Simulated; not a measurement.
# Ti2S2, PBE: a self-consistent calculation at fixed positions

Program: an electronic-structure code (development build), plane waves with its own PAW datasets. The cell is strained, with displaced atoms. It was generated, and needn't be a real material.

## Input

Lengths are in Å, energies in eV and positions fractional. Keys for the starting density, mixing and convergence are left out.

```yaml
crystal:
  lattice:
    - [1.660355, 2.873602, -0.002127]
    - [-1.661377, 2.874192, 0.002532]
    - [-0.009092, 0.000456, 6.478473]
  atoms:
    - { symbol: Ti, position: [0.043133, 0.99529, 0.992235] }
    - { symbol: Ti, position: [0.997564, 0.916276, 0.495681] }
    - { symbol: S, position: [0.422656, 0.267625, 0.301031] }
    - { symbol: S, position: [0.60257, 0.748761, 0.78217] }
kpoints:
  mp_grid: { grid: [6, 6, 3], shift: [0.5, 0.5, 0.0] }
magnetization:
  spin_polarized: false
scf:
  occupations: { method: fermi_dirac, width: 0.1337 }
  lower_state_search: "off"
hamiltonian:
  pseudopotentials: { kind: paw }
  xc: pbe
basis:
  ecutwfc: 420
```

## Result

- Free energy: -6807.4928 eV per cell, -1701.8732 eV per atom (its zero depends on the PAW datasets)
- Energy extrapolated to zero smearing: -6807.4015 eV per cell
- Valence electrons: 36
- k-points at the start of the run: 54
- Spin: not polarised

Electrons near each atom are the smooth valence density's integral over a sphere (radii in Å: Ti 1.40, S 1.32). The spheres may overlap, only waves up to 11 Å⁻¹ are summed, and the values aren't ionic charges.

| Atom | Electrons |
|---|---|
| Ti 1 | 11.21 |
| Ti 2 | 11.43 |
| S 3 | 5.75 |
| S 4 | 5.73 |

Long-wave Fourier components of the smooth valence density, as its integral over the cell times exp(-iG·r), in electrons:

| h k l | d, Å | Re | Im |
|---|---|---|---|
| 0 0 1 | 6.479 | -0.59 | 0.39 |
| 0 0 2 | 3.239 | 10.4 | 4.32 |
| 0 1 0 | 2.876 | 12.9 | 3.80 |
| 1 0 0 | 2.876 | 9.72 | -1.44 |
| 1 1 0 | 2.874 | 10.6 | 2.28 |
| 0 1 1 | 2.631 | -2.87 | -1.65 |
| 1 0 -1 | 2.631 | 1.91 | -1.58 |
| 1 1 1 | 2.627 | 4.29 | -6.23 |
| 1 1 -1 | 2.627 | -2.87 | -5.59 |
| 0 1 -1 | 2.627 | 4.75 | -2.44 |
| 1 0 1 | 2.626 | -1.95 | -1.11 |
| 0 0 3 | 2.159 | 0.25 | 0.05 |
| 0 1 2 | 2.154 | 10.0 | 3.37 |
| 1 0 -2 | 2.153 | 11.7 | -1.32 |

This state isn't known to be the ground state.
